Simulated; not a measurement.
# EuCo2Sn9, PBE: a self-consistent calculation at fixed positions

Program: an electronic-structure code (development build), plane waves with its own PAW datasets. The cell is a known structure type with other elements put in, then strained and with its atoms displaced. It was generated, and needn't be a real material.

## Input

Lengths are in Å, energies in eV and positions fractional. Keys for the starting density, mixing and convergence are left out.

```yaml
crystal:
  lattice:
    - [8.694658, 0.090728, -0.125834]
    - [-4.268757, 7.666584, 0.030988]
    - [-0.062365, -0.018273, 4.553238]
  atoms:
    - { symbol: Eu, position: [0.022232, 0.026218, 0.010535] }
    - { symbol: Co, position: [0.379371, 0.711222, 0.93141] }
    - { symbol: Co, position: [0.638529, 0.324961, 0.993352] }
    - { symbol: Sn, position: [0.522493, 0.991968, 0.002944] }
    - { symbol: Sn, position: [0.489015, 0.526968, 0.118286] }
    - { symbol: Sn, position: [0.989431, 0.517379, 0.048691] }
    - { symbol: Sn, position: [0.158474, 0.385487, 0.494493] }
    - { symbol: Sn, position: [0.75885, 0.181565, 0.471391] }
    - { symbol: Sn, position: [0.552997, 0.760913, 0.533311] }
    - { symbol: Sn, position: [0.802183, 0.569194, 0.45305] }
    - { symbol: Sn, position: [0.226385, 0.831697, 0.511123] }
    - { symbol: Sn, position: [0.439285, 0.220053, 0.468094] }
kpoints:
  mp_grid: { grid: [3, 3, 4], shift: [0.0, 0.0, 0.0] }
magnetization:
  spin_polarized: false
scf:
  occupations: { method: fermi_dirac }
  lower_state_search: "off"
hamiltonian:
  pseudopotentials: { kind: paw }
  xc: pbe
basis:
  ecutwfc: 420
```

## Result

- Free energy: -73226.8969 eV per cell, -6102.2414 eV per atom (its zero depends on the PAW datasets)
- Energy extrapolated to zero smearing: -73226.3120 eV per cell
- Valence electrons: 177
- k-points at the start of the run: 19
- Spin: not polarised

Electrons near each atom are the smooth valence density's integral over a sphere (radii in Å: Eu 1.40, Co 1.39, Sn 1.40). The spheres may overlap, only waves up to 11 Å⁻¹ are summed, and the values aren't ionic charges.

| Atom | Electrons |
|---|---|
| Eu 1 | 14.65 |
| Co 2 | 17.16 |
| Co 3 | 16.60 |
| Sn 4 | 12.55 |
| Sn 5 | 12.45 |
| Sn 6 | 12.29 |
| Sn 7 | 12.18 |
| Sn 8 | 12.26 |
| Sn 9 | 12.43 |
| Sn 10 | 12.29 |
| Sn 11 | 12.19 |
| Sn 12 | 12.28 |

Long-wave Fourier components of the smooth valence density, as its integral over the cell times exp(-iG·r), in electrons:

| h k l | d, Å | Re | Im |
|---|---|---|---|
| 0 1 0 | 7.710 | -15.1 | -0.36 |
| 1 0 0 | 7.638 | -29.9 | 1.75 |
| 1 -1 0 | 7.506 | -23.9 | 0.63 |
| 0 0 1 | 4.552 | 6.50 | -9.22 |
| 1 1 0 | 4.465 | 20.5 | -13.6 |
| 1 -2 0 | 4.385 | 20.5 | 6.51 |
| 2 -1 0 | 4.345 | 25.1 | -10.1 |
| 1 0 -1 | 3.960 | -13.8 | 4.49 |
| 0 1 -1 | 3.933 | 9.01 | -5.76 |
| 1 -1 -1 | 3.928 | 6.07 | 8.23 |
| 0 1 1 | 3.907 | -9.25 | 12.4 |
| 1 0 1 | 3.862 | -0.26 | -1.16 |
| 1 -1 1 | 3.857 | -11.3 | -4.70 |
| 0 2 0 | 3.855 | -4.06 | -2.45 |

This state isn't known to be the ground state.
